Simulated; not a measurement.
# Eu4Ga4Ge4, PBE +U: a self-consistent calculation at fixed positions

Program: an electronic-structure code (development build), plane waves with its own PAW datasets. The cell is a crystal's, with a point defect. It was generated, and needn't be a real material.

## Input

Lengths are in Å, energies in eV and positions fractional. Keys for the starting density, mixing and convergence are left out.

```yaml
crystal:
  lattice:
    - [2.048021, 3.636459, -0.082891]
    - [-2.143307, 3.691473, -0.051594]
    - [-0.132401, -0.328471, 18.031436]
  atoms:
    - { symbol: Eu, position: [0.034398, 0.991509, 0.998944] }
    - { symbol: Eu, position: [0.026579, 0.993076, 0.497671] }
    - { symbol: Eu, position: [0.018079, 0.022733, 0.247802] }
    - { symbol: Eu, position: [0.951981, 0.011096, 0.756799] }
    - { symbol: Ga, position: [0.645719, 0.703572, 0.146847] }
    - { symbol: Ga, position: [0.317502, 0.334726, 0.650858] }
    - { symbol: Ga, position: [0.66626, 0.682278, 0.350479] }
    - { symbol: Ge, position: [0.333257, 0.348023, 0.852727] }
    - { symbol: Ge, position: [0.360689, 0.325404, 0.120514] }
    - { symbol: Ge, position: [0.664662, 0.681493, 0.60888] }
    - { symbol: Ge, position: [0.317038, 0.346502, 0.395805] }
    - { symbol: Ga, position: [0.674447, 0.655883, 0.888883] }
kpoints:
  mp_grid: { grid: [5, 5, 1], shift: [0.5, 0.0, 0.5] }
magnetization:
  spin_polarized: false
scf:
  occupations: { method: fermi_dirac }
hamiltonian:
  pseudopotentials: { kind: paw }
  xc: pbe
  hubbard: { projectors: atomic, sites: [{ species: Eu, l: f, u_eff: 4.88 }] }
basis:
  ecutwfc: 420
```

## Result

- Free energy: -67352.1892 eV per cell, -5612.6824 eV per atom (its zero depends on the PAW datasets)
- Energy extrapolated to zero smearing: -67351.9957 eV per cell
- Valence electrons: 176
- k-points at the start of the run: 13
- Spin: not polarised

Electrons near each atom are the smooth valence density's integral over a sphere (radii in Å: Eu 1.40, Ga 1.40, Ge 1.40). The spheres may overlap, only waves up to 11 Å⁻¹ are summed, and the values aren't ionic charges.

| Atom | Electrons |
|---|---|
| Eu 1 | 14.62 |
| Eu 2 | 14.65 |
| Eu 3 | 14.70 |
| Eu 4 | 14.70 |
| Ga 5 | 12.25 |
| Ga 6 | 12.19 |
| Ga 7 | 12.18 |
| Ge 8 | 13.13 |
| Ge 9 | 13.11 |
| Ge 10 | 13.02 |
| Ge 11 | 13.04 |
| Ga 12 | 12.23 |

Eigenvalues of the Hubbard occupation matrices (for one spin):

- Eu 1 4f: 0.00 0.01 0.01 0.17 1.00 1.00 1.00
- Eu 2 4f: 0.00 0.01 0.01 0.16 1.00 1.00 1.00
- Eu 3 4f: 0.01 0.01 0.01 0.16 1.00 1.00 1.00
- Eu 4 4f: 0.01 0.01 0.01 0.16 1.00 1.00 1.00

Long-wave Fourier components of the smooth valence density, as its integral over the cell times exp(-iG·r), in electrons:

| h k l | d, Å | Re | Im |
|---|---|---|---|
| 0 0 1 | 18.021 | 0.14 | -0.20 |
| 0 0 2 | 9.010 | -5.68 | 1.24 |
| 0 0 3 | 6.007 | -6.07 | -0.23 |
| 0 0 4 | 4.505 | -28.5 | 3.05 |
| 0 1 0 | 3.679 | 5.00 | -0.21 |
| 1 1 0 | 3.661 | 0.97 | -0.35 |
| 1 1 -1 | 3.614 | 12.8 | 0.28 |
| 0 1 -1 | 3.608 | -3.80 | 1.89 |
| 0 0 5 | 3.604 | 4.08 | 0.10 |
| 0 1 1 | 3.601 | 5.88 | -3.64 |
| 1 0 0 | 3.596 | 1.22 | -3.84 |
| 1 1 1 | 3.562 | -5.89 | 0.96 |
| 1 0 -1 | 3.548 | -2.25 | -1.22 |
| 1 0 1 | 3.505 | -1.30 | 2.22 |

This state isn't known to be the ground state.
